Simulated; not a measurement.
# O6Cu2Ge2, PBE: a self-consistent calculation at fixed positions

Program: an electronic-structure code (development build), plane waves with its own PAW datasets. The cell matches entry 1520902 of the Crystallography Open Database, at 1.028 times its volume per atom.

## Input

Lengths are in Å, energies in eV and positions fractional. Keys for the starting density, mixing and convergence are left out.

```yaml
crystal:
  lattice:
    - [4.76583236, 0.0, 0.0]
    - [0.0, 7.96616503, 0.0]
    - [0.0, 0.0, 2.94055984]
  atoms:
    - { symbol: O, position: [0.2672, 0.0753, 0.5] }
    - { symbol: O, position: [0.7328, 0.9247, 0.5] }
    - { symbol: O, position: [0.2672, 0.4247, 0.5] }
    - { symbol: O, position: [0.7328, 0.5753, 0.5] }
    - { symbol: Cu, position: [0.5, 0.0, 0.0], spin: -1.52 }
    - { symbol: Cu, position: [0.5, 0.5, 0.0], spin: 1.52 }
    - { symbol: Ge, position: [0.0515, 0.25, 0.5] }
    - { symbol: Ge, position: [0.9485, 0.75, 0.5] }
    - { symbol: O, position: [0.8425, 0.25, 0.0] }
    - { symbol: O, position: [0.1575, 0.75, 0.0] }
kpoints:
  mp_grid: { grid: [4, 3, 6], shift: [0.5, 0.5, 0.0] }
magnetization:
  spin_polarized: true
scf:
  occupations: { method: fermi_dirac }
  lower_state_search: "off"
hamiltonian:
  pseudopotentials: { kind: paw }
  xc: pbe
basis:
  ecutwfc: 420
```

## Result

- Free energy: -25241.1343 eV per cell, -2524.1134 eV per atom (its zero depends on the PAW datasets)
- Valence electrons: 102
- Spin: collinear
- Total spin moment of the cell: about 0.0 μB

Electrons near each atom are the smooth valence density's integral over a sphere (radii in Å: O 0.95, Cu 1.40, Ge 1.40). The spheres may overlap, only waves up to 11 Å⁻¹ are summed, and the values aren't ionic charges. The spin moments are the program's own, from other spheres that don't overlap.

| Atom | Electrons | Spin moment, μB |
|---|---|---|
| O 1 | 5.80 | -0.12 |
| O 2 | 5.80 | -0.12 |
| O 3 | 5.80 | 0.12 |
| O 4 | 5.80 | 0.12 |
| Cu 5 | 19.05 | -0.60 |
| Cu 6 | 19.05 | 0.60 |
| Ge 7 | 15.04 | 0.00 |
| Ge 8 | 15.04 | 0.00 |
| O 9 | 5.79 | 0.00 |
| O 10 | 5.79 | 0.00 |

Long-wave Fourier components of the smooth valence density, as its integral over the cell times exp(-iG·r), in electrons:

| h k l | d, Å | Re | Im |
|---|---|---|---|
| 1 0 0 | 4.766 | -8.05 | 0.00 |
| 1 1 0 | 4.090 | -7.71 | 0.00 |
| 1 -1 0 | 4.090 | 7.71 | 0.00 |
| 0 2 0 | 3.983 | 12.2 | 0.00 |
| 1 2 0 | 3.056 | -53.2 | 0.00 |
| 1 -2 0 | 3.056 | -53.2 | 0.00 |
| 0 0 1 | 2.941 | 1.07 | 0.00 |
| 1 0 1 | 2.502 | -36.7 | 0.00 |
| 1 0 -1 | 2.502 | -36.7 | 0.00 |
| 1 1 1 | 2.388 | 18.5 | 0.00 |
| 1 1 -1 | 2.388 | 18.5 | 0.00 |
| 1 -1 1 | 2.388 | -18.5 | 0.00 |
| 1 -1 -1 | 2.388 | -18.5 | 0.00 |
| 2 0 0 | 2.383 | 21.5 | 0.00 |

This state isn't known to be the ground state.
